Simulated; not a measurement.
# Au2Cu2, PBE: a self-consistent calculation at fixed positions

Program: an electronic-structure code (development build), plane waves with its own PAW datasets. The cell matches entry 9004223 of the Crystallography Open Database, at 1.020 times its volume per atom.

## Input

Lengths are in Å, energies in eV and positions fractional. Keys for the starting density, mixing and convergence are left out.

```yaml
crystal:
  lattice:
    - [2.81817047, 0.0, 3.69381629]
    - [0.0, 2.81817047, 0.0]
    - [2.81817047, 0.0, -3.69381629]
  atoms:
    - { symbol: Au, position: [0.0, 0.0, 0.0] }
    - { symbol: Au, position: [0.5, 0.0, 0.5] }
    - { symbol: Cu, position: [0.0, 0.5, 0.5], spin: 1, spin_axis: [0.60657, 0.0, -0.79503] }
    - { symbol: Cu, position: [0.5, 0.5, 0.0], spin: 1, spin_axis: [0.60657, 0.0, -0.79503] }
kpoints:
  mp_grid: { grid: [4, 6, 4], shift: [0.5, 0.0, 0.5] }
magnetization:
  noncollinear: true
  spin_orbit: false
scf:
  occupations: { method: fermi_dirac }
hamiltonian:
  pseudopotentials: { kind: paw }
  xc: pbe
basis:
  ecutwfc: 420
```

## Result

- Free energy: -39549.1262 eV per cell, -9887.2815 eV per atom (its zero depends on the PAW datasets)
- Energy extrapolated to zero smearing: -39549.1019 eV per cell
- Valence electrons: 76
- k-points at the start of the run: 24
- Spin: spinor wavefunctions, with every site's spin moment under 0.01 μB

Electrons near each atom are the smooth valence density's integral over a sphere (radii in Å: Au 1.40, Cu 1.40). The spheres may overlap, only waves up to 11 Å⁻¹ are summed, and the values aren't ionic charges.

| Atom | Electrons |
|---|---|
| Au 1 | 18.00 |
| Au 2 | 18.00 |
| Cu 3 | 18.50 |
| Cu 4 | 18.50 |

Long-wave Fourier components of the smooth valence density, as its integral over the cell times exp(-iG·r), in electrons:

| h k l | d, Å | Re | Im |
|---|---|---|---|
| 1 0 -1 | 3.694 | -4.28 | 0.00 |
| 0 1 0 | 2.818 | -6.22 | 0.00 |
| 1 0 1 | 2.818 | -6.22 | 0.00 |
| 0 0 2 | 2.240 | 41.5 | 0.00 |
| 1 1 -1 | 2.240 | 41.5 | 0.00 |
| 1 -1 -1 | 2.240 | 41.5 | 0.00 |
| 2 0 0 | 2.240 | 41.5 | 0.00 |
| 1 1 1 | 1.993 | 36.7 | 0.00 |
| 1 -1 1 | 1.993 | 36.7 | 0.00 |
| 2 0 -2 | 1.847 | 33.5 | 0.00 |
| 0 1 2 | 1.754 | -9.36 | 0.00 |
| 0 1 -2 | 1.754 | -9.36 | 0.00 |
| 2 1 0 | 1.754 | -9.36 | 0.00 |
| 2 -1 0 | 1.754 | -9.36 | 0.00 |

This state isn't known to be the ground state.
